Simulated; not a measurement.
# NdAu3, PBE +U: a self-consistent calculation at fixed positions

Program: an electronic-structure code (development build), plane waves with its own PAW datasets. The cell is a known structure type with other elements put in, at an estimated volume. It was generated, and needn't be a real material.

## Input

Lengths are in Å, energies in eV and positions fractional. Keys for the starting density, mixing and convergence are left out.

```yaml
crystal:
  lattice:
    - [4.443314, 0.0, 0.0]
    - [0.0, 4.443314, 0.0]
    - [0.0, 0.0, 4.443314]
  atoms:
    - { symbol: Nd, position: [0.0, 0.0, 0.0] }
    - { symbol: Au, position: [0.0, 0.5, 0.5] }
    - { symbol: Au, position: [0.5, 0.0, 0.5] }
    - { symbol: Au, position: [0.5, 0.5, 0.0] }
kpoints:
  mp_grid: { grid: [4, 4, 4], shift: [0.5, 0.5, 0.5] }
magnetization:
  spin_polarized: false
scf:
  occupations: { method: fermi_dirac }
hamiltonian:
  pseudopotentials: { kind: paw }
  xc: pbe
  hubbard:
    projectors: all-electron-ortho-atomic
    sites: [{ species: Nd, l: f, u_eff: 5.61 }]
basis:
  ecutwfc: 420
```

## Result

- Free energy: -46776.7698 eV per cell, -11694.1924 eV per atom (its zero depends on the PAW datasets)
- Energy extrapolated to zero smearing: -46776.7110 eV per cell
- Valence electrons: 71
- k-points at the start of the run: 32 (the crystal's symmetry wasn't imposed)
- Spin: not polarised

Electrons near each atom are the smooth valence density's integral over a sphere (radii in Å: Nd 1.40, Au 1.40). The spheres may overlap, only waves up to 11 Å⁻¹ are summed, and the values aren't ionic charges.

| Atom | Electrons |
|---|---|
| Nd 1 | 11.62 |
| Au 2 | 17.79 |
| Au 3 | 17.78 |
| Au 4 | 17.78 |

Eigenvalues of the Hubbard occupation matrices (for one spin):

- Nd 1 4f: 0.01 0.01 0.01 0.01 0.01 0.84 0.97

Long-wave Fourier components of the smooth valence density, as its integral over the cell times exp(-iG·r), in electrons:

| h k l | d, Å | Re | Im |
|---|---|---|---|
| 0 0 1 | 4.443 | -5.60 | 0.00 |
| 0 1 0 | 4.443 | -5.60 | 0.00 |
| 1 0 0 | 4.443 | -5.60 | 0.00 |
| 0 1 1 | 3.142 | -5.14 | 0.00 |
| 0 1 -1 | 3.142 | -5.16 | 0.00 |
| 1 0 1 | 3.142 | -5.18 | 0.00 |
| 1 0 -1 | 3.142 | -5.18 | 0.00 |
| 1 1 0 | 3.142 | -5.18 | 0.00 |
| 1 -1 0 | 3.142 | -5.18 | 0.00 |
| 1 1 1 | 2.565 | 35.3 | 0.00 |
| 1 1 -1 | 2.565 | 35.3 | 0.00 |
| 1 -1 1 | 2.565 | 35.3 | 0.00 |
| 1 -1 -1 | 2.565 | 35.3 | 0.00 |
| 0 0 2 | 2.222 | 29.0 | 0.00 |

This state isn't known to be the ground state.
